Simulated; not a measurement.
# C6In3Ru6K2PtS2, a composed functional: a self-consistent calculation at fixed positions

Program: an electronic-structure code (development build), plane waves with its own PAW datasets. The cell is a stack of two films. It was generated, and needn't be a real material.

## Input

Lengths are in Å, energies in eV and positions fractional. Keys for the starting density, mixing and convergence are left out.

```yaml
crystal:
  lattice:
    - [3.587436, -0.001356, 0.003213]
    - [1.791613, 5.55527, 0.003893]
    - [0.014365, 0.00659, 16.043101]
  atoms:
    - { symbol: C, position: [0.809689, 0.139179, 0.053392] }
    - { symbol: C, position: [0.684349, 0.361603, 0.252269] }
    - { symbol: C, position: [0.562903, 0.601059, 0.446289] }
    - { symbol: C, position: [0.02136, 0.689857, 0.101339] }
    - { symbol: C, position: [0.901034, 0.91733, 0.297929] }
    - { symbol: C, position: [0.788543, 0.1616, 0.498469] }
    - { symbol: In, position: [0.354114, 0.033084, 0.172637] }
    - { symbol: In, position: [0.243852, 0.256542, 0.371905] }
    - { symbol: In, position: [0.127899, 0.490755, 0.574048] }
    - { symbol: Ru, position: [0.626314, 0.471311, 0.123848] }
    - { symbol: Ru, position: [0.5111, 0.697538, 0.327354] }
    - { symbol: Ru, position: [0.39404, 0.944594, 0.525651] }
    - { symbol: Ru, position: [0.184605, 0.359623, 0.028345] }
    - { symbol: Ru, position: [0.097626, 0.59282, 0.224831] }
    - { symbol: Ru, position: [0.936678, 0.8352, 0.427247] }
    - { symbol: K, position: [0.83876, 0.110007, 0.697419] }
    - { symbol: K, position: [0.472103, 0.892381, 0.929453] }
    - { symbol: Pt, position: [0.154975, 0.515153, 0.81352] }
    - { symbol: S, position: [0.722955, 0.349089, 0.89623] }
    - { symbol: S, position: [0.561934, 0.672595, 0.732435] }
kpoints:
  mp_grid: { grid: [5, 3, 2], shift: [0.0, 0.5, 0.5] }
magnetization:
  spin_polarized: false
scf:
  occupations: { method: fermi_dirac }
  lower_state_search: "off"
hamiltonian:
  pseudopotentials: { kind: paw }
  xc: { exchange: { slater: 0.5, rpw86: 0.5 }, correlation: pbesol }
basis:
  ecutwfc: 420
```

## Result

- Free energy: -70213.0801 eV per cell, -3510.6540 eV per atom (its zero depends on the PAW datasets)
- Energy extrapolated to zero smearing: -70212.8548 eV per cell
- Valence electrons: 207
- k-points at the start of the run: 15
- Spin: not polarised

Electrons near each atom are the smooth valence density's integral over a sphere (radii in Å: C 1.06, In 1.40, Ru 1.40, K 1.40, Pt 1.40, S 1.32). The spheres may overlap, only waves up to 11 Å⁻¹ are summed, and the values aren't ionic charges.

| Atom | Electrons |
|---|---|
| C 1 | 3.49 |
| C 2 | 3.59 |
| C 3 | 3.66 |
| C 4 | 3.64 |
| C 5 | 3.64 |
| C 6 | 3.50 |
| In 7 | 11.34 |
| In 8 | 11.35 |
| In 9 | 11.34 |
| Ru 10 | 15.76 |
| Ru 11 | 15.82 |
| Ru 12 | 15.29 |
| Ru 13 | 15.37 |
| Ru 14 | 15.79 |
| Ru 15 | 15.74 |
| K 16 | 7.90 |
| K 17 | 7.90 |
| Pt 18 | 17.09 |
| S 19 | 5.39 |
| S 20 | 5.37 |

Long-wave Fourier components of the smooth valence density, as its integral over the cell times exp(-iG·r), in electrons:

| h k l | d, Å | Re | Im |
|---|---|---|---|
| 0 0 1 | 16.043 | -8.07 | -37.2 |
| 0 0 2 | 8.021 | 1.83 | 3.21 |
| 0 1 0 | 5.556 | -26.9 | 10.7 |
| 0 0 3 | 5.348 | -17.8 | -11.5 |
| 0 1 1 | 5.251 | -14.9 | -20.0 |
| 0 1 -1 | 5.249 | -34.8 | -22.6 |
| 0 1 2 | 4.569 | 3.38 | -6.56 |
| 0 1 -2 | 4.566 | 35.9 | -15.8 |
| 0 0 4 | 4.011 | -0.49 | -11.0 |
| 0 1 3 | 3.854 | -2.30 | -7.31 |
| 0 1 -3 | 3.851 | 10.8 | -11.4 |
| 1 0 0 | 3.415 | 0.90 | -23.4 |
| 1 1 0 | 3.413 | -19.4 | 5.31 |
| 1 0 1 | 3.341 | -3.58 | 7.14 |

This state isn't known to be the ground state.
